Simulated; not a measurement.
# GeCsI3, a composed functional: a self-consistent calculation at fixed positions

Program: an electronic-structure code (development build), plane waves with its own PAW datasets. The cell is a known structure type with other elements put in, then strained and with its atoms displaced. It was generated, and needn't be a real material.

## Input

Lengths are in Å, energies in eV and positions fractional. Keys for the starting density, mixing and convergence are left out.

```yaml
crystal:
  lattice:
    - [6.12043, 0.116046, 0.044599]
    - [0.116046, 6.292583, -0.050247]
    - [0.044599, -0.050247, 6.154341]
  atoms:
    - { symbol: Ge, position: [0.057154, 0.979082, 0.012289] }
    - { symbol: Cs, position: [0.496334, 0.529847, 0.482506] }
    - { symbol: I, position: [0.505372, 0.017372, 0.003245] }
    - { symbol: I, position: [0.000689, 0.587798, 0.025996] }
    - { symbol: I, position: [0.100503, 0.977964, 0.482945] }
kpoints:
  mp_grid: { grid: [3, 3, 3], shift: [0.5, 0.0, 0.5] }
magnetization:
  spin_polarized: false
scf:
  occupations: { method: fermi_dirac, width: 0.0432 }
  lower_state_search: "off"
hamiltonian:
  pseudopotentials: { kind: paw }
  xc:
    exchange: { pbe: { weight: 1.0, kappa: 0.666, mu: 0.1132 } }
    correlation: { pbe: { weight: 1.0, beta: 0.0724 } }
basis:
  ecutwfc: 420
```

## Result

- Free energy: -32030.5883 eV per cell, -6406.1177 eV per atom (its zero depends on the PAW datasets)
- Energy extrapolated to zero smearing: -32030.5883 eV per cell
- Valence electrons: 74
- k-points at the start of the run: 14
- Spin: not polarised

Electrons near each atom are the smooth valence density's integral over a sphere (radii in Å: Ge 1.40, Cs 1.40, I 1.40). The spheres may overlap, only waves up to 11 Å⁻¹ are summed, and the values aren't ionic charges.

| Atom | Electrons |
|---|---|
| Ge 1 | 12.62 |
| Cs 2 | 6.68 |
| I 3 | 15.08 |
| I 4 | 15.15 |
| I 5 | 15.09 |

Long-wave Fourier components of the smooth valence density, as its integral over the cell times exp(-iG·r), in electrons:

| h k l | d, Å | Re | Im |
|---|---|---|---|
| 0 1 0 | 6.289 | 22.8 | 11.1 |
| 0 0 1 | 6.153 | 20.5 | -5.98 |
| 1 0 0 | 6.117 | 17.0 | -12.9 |
| 1 1 0 | 4.469 | 3.57 | -0.82 |
| 0 1 -1 | 4.435 | 3.81 | 4.20 |
| 1 0 1 | 4.371 | 3.78 | 1.00 |
| 0 1 1 | 4.362 | 6.79 | 3.87 |
| 1 0 -1 | 4.306 | 6.05 | 7.38 |
| 1 -1 0 | 4.305 | 0.19 | -20.9 |
| 1 1 -1 | 3.618 | -25.6 | 12.0 |
| 1 1 1 | 3.615 | -25.2 | 11.0 |
| 1 -1 1 | 3.564 | -26.3 | -4.69 |
| 1 -1 -1 | 3.491 | -21.6 | -4.26 |
| 0 2 0 | 3.144 | 37.5 | -7.57 |

This state isn't known to be the ground state.
